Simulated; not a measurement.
# Pd4Sb4Li4, a composed functional: a self-consistent calculation at fixed positions

Program: an electronic-structure code (development build), plane waves with its own PAW datasets. The cell is a known structure type with other elements put in, at an estimated volume. It was generated, and needn't be a real material.

## Input

Lengths are in Å, energies in eV and positions fractional. Keys for the starting density, mixing and convergence are left out.

```yaml
crystal:
  lattice:
    - [5.90578136, 0.0, 0.0]
    - [0.0, 5.90578136, 0.0]
    - [0.0, 0.0, 5.90578136]
  atoms:
    - { symbol: Pd, position: [0.99802, 0.99802, 0.99802] }
    - { symbol: Pd, position: [0.50198, 0.00198, 0.49802] }
    - { symbol: Pd, position: [0.49802, 0.50198, 0.00198] }
    - { symbol: Pd, position: [0.00198, 0.49802, 0.50198] }
    - { symbol: Sb, position: [0.62709, 0.62709, 0.62709] }
    - { symbol: Sb, position: [0.87291, 0.37291, 0.12709] }
    - { symbol: Sb, position: [0.12709, 0.87291, 0.37291] }
    - { symbol: Sb, position: [0.37291, 0.12709, 0.87291] }
    - { symbol: Li, position: [0.37278, 0.37278, 0.37278] }
    - { symbol: Li, position: [0.12722, 0.62722, 0.87278] }
    - { symbol: Li, position: [0.87278, 0.12722, 0.62722] }
    - { symbol: Li, position: [0.62722, 0.87278, 0.12722] }
kpoints:
  mp_grid: { grid: [3, 3, 3], shift: [0.5, 0.5, 0.5] }
magnetization:
  spin_polarized: false
scf:
  occupations: { method: fermi_dirac }
  lower_state_search: "off"
hamiltonian:
  pseudopotentials: { kind: paw }
  xc: { exchange: r2scan, correlation: pbe }
basis:
  ecutwfc: 500
```

## Result

- Free energy: -54755.7377 eV per cell, -4562.9781 eV per atom (its zero depends on the PAW datasets)
- Energy extrapolated to zero smearing: -54755.6755 eV per cell
- Valence electrons: 144
- k-points at the start of the run: 4
- Spin: not polarised

Electrons near each atom are the smooth valence density's integral over a sphere (radii in Å: Pd 1.40, Sb 1.40, Li 1.40). The spheres may overlap, only waves up to 11 Å⁻¹ are summed, and the values aren't ionic charges.

| Atom | Electrons |
|---|---|
| Pd 1 | 17.74 |
| Pd 2 | 17.74 |
| Pd 3 | 17.74 |
| Pd 4 | 17.74 |
| Sb 5 | 13.35 |
| Sb 6 | 13.35 |
| Sb 7 | 13.35 |
| Sb 8 | 13.35 |
| Li 9 | 3.06 |
| Li 10 | 3.06 |
| Li 11 | 3.06 |
| Li 12 | 3.06 |

Long-wave Fourier components of the smooth valence density, as its integral over the cell times exp(-iG·r), in electrons:

| h k l | d, Å | Re | Im |
|---|---|---|---|
| 0 1 1 | 4.176 | 0.00 | -17.1 |
| 0 1 -1 | 4.176 | 0.00 | -17.1 |
| 1 0 1 | 4.176 | 0.00 | -17.1 |
| 1 0 -1 | 4.176 | 0.00 | 17.1 |
| 1 1 0 | 4.176 | 0.00 | -17.1 |
| 1 -1 0 | 4.176 | 0.00 | -17.1 |
| 1 1 1 | 3.410 | 35.2 | -11.5 |
| 1 1 -1 | 3.410 | 35.2 | 11.5 |
| 1 -1 1 | 3.410 | 35.2 | 11.5 |
| 1 -1 -1 | 3.410 | 35.2 | -11.5 |
| 0 0 2 | 2.953 | 45.2 | 0.00 |
| 0 2 0 | 2.953 | 45.2 | 0.00 |
| 2 0 0 | 2.953 | 45.2 | 0.00 |
| 0 1 2 | 2.641 | 0.00 | 18.2 |

This state isn't known to be the ground state.
